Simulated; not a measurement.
# Fe4H4O8, a composed functional +U: a self-consistent calculation at fixed positions

Program: an electronic-structure code (development build), plane waves with its own PAW datasets. The cell is a slab in vacuum. It was generated, and needn't be a real material.

## Input

Lengths are in Å, energies in eV and positions fractional. Keys for the starting density, mixing and convergence are left out.

```yaml
crystal:
  lattice:
    - [4.593099, 0.0, 0.0]
    - [0.239118, -9.672745, 0.0]
    - [0.0, 0.0, 15.647443]
  atoms:
    - { symbol: Fe, position: [0.954134, 0.839457, 0.13492] }
    - { symbol: Fe, position: [0.43092, 0.642275, 0.056574] }
    - { symbol: Fe, position: [0.539626, 0.349899, 0.137487] }
    - { symbol: Fe, position: [0.035903, 0.145507, 0.04887] }
    - { symbol: H, position: [0.5934, 0.09157, 0.144944] }
    - { symbol: H, position: [0.115063, 0.403082, 0.044933] }
    - { symbol: H, position: [0.904939, 0.590908, 0.149278] }
    - { symbol: H, position: [0.386922, 0.893071, 0.044207] }
    - { symbol: O, position: [0.28197, 0.186259, 0.145264] }
    - { symbol: O, position: [0.806063, 0.296296, 0.045303] }
    - { symbol: O, position: [0.207268, 0.686959, 0.136215] }
    - { symbol: O, position: [0.695167, 0.80333, 0.044745] }
    - { symbol: O, position: [0.794165, 0.048688, 0.144812] }
    - { symbol: O, position: [0.310048, 0.456546, 0.043439] }
    - { symbol: O, position: [0.680431, 0.542997, 0.144827] }
    - { symbol: O, position: [0.177734, 0.945799, 0.044204] }
kpoints:
  mp_grid: { grid: [4, 2, 1], shift: [0.5, 0.5, 0.0] }
magnetization:
  spin_polarized: false
scf:
  occupations: { method: gaussian, width: 0.2189 }
  lower_state_search: "off"
hamiltonian:
  pseudopotentials: { kind: paw }
  xc: { exchange: { slater: 0.52, rpbe: 0.48 }, correlation: lda }
  hubbard:
    projectors: all-electron-ortho-atomic
    sites: [{ species: Fe, l: d, u_eff: 5.72 }]
basis:
  ecutwfc: 420
```

## Result

- Free energy: -22420.8916 eV per cell, -1401.3057 eV per atom (its zero depends on the PAW datasets)
- Energy extrapolated to zero smearing: -22420.8628 eV per cell
- Valence electrons: 116
- k-points at the start of the run: 4
- Spin: not polarised

Electrons near each atom are the smooth valence density's integral over a sphere (radii in Å: Fe 1.40, H 0.66, O 0.95). The spheres may overlap, only waves up to 11 Å⁻¹ are summed, and the values aren't ionic charges.

| Atom | Electrons |
|---|---|
| Fe 1 | 15.86 |
| Fe 2 | 16.46 |
| Fe 3 | 15.62 |
| Fe 4 | 15.93 |
| H 5 | 0.98 |
| H 6 | 0.87 |
| H 7 | 0.71 |
| H 8 | 0.83 |
| O 9 | 5.51 |
| O 10 | 5.59 |
| O 11 | 5.72 |
| O 12 | 5.54 |
| O 13 | 5.73 |
| O 14 | 5.77 |
| O 15 | 5.68 |
| O 16 | 5.71 |

Eigenvalues of the Hubbard occupation matrices (for one spin):

- Fe 1 3d: 0.16 0.23 0.87 0.98 0.99
- Fe 2 3d: 0.21 0.38 0.60 0.99 0.99
- Fe 3 3d: 0.12 0.20 0.92 0.99 0.99
- Fe 4 3d: 0.21 0.41 0.56 0.99 1.00

Long-wave Fourier components of the smooth valence density, as its integral over the cell times exp(-iG·r), in electrons:

| h k l | d, Å | Re | Im |
|---|---|---|---|
| 0 0 1 | 15.647 | 91.1 | -61.2 |
| 0 1 0 | 9.673 | -0.95 | 0.50 |
| 0 1 1 | 8.228 | -0.07 | 1.67 |
| 0 1 -1 | 8.228 | -0.94 | -0.46 |
| 0 0 2 | 7.824 | 34.9 | -85.5 |
| 0 1 2 | 6.083 | 1.90 | 1.96 |
| 0 1 -2 | 6.083 | -0.79 | -1.04 |
| 0 0 3 | 5.216 | -13.7 | -66.2 |
| 0 2 0 | 4.836 | -13.7 | -2.16 |
| 0 2 1 | 4.621 | -8.65 | 3.61 |
| 0 2 -1 | 4.621 | -13.0 | -11.6 |
| 1 0 0 | 4.592 | 0.67 | -1.65 |
| 0 1 3 | 4.591 | 3.83 | 0.44 |
| 0 1 -3 | 4.591 | -0.66 | -1.74 |

This state isn't known to be the ground state.
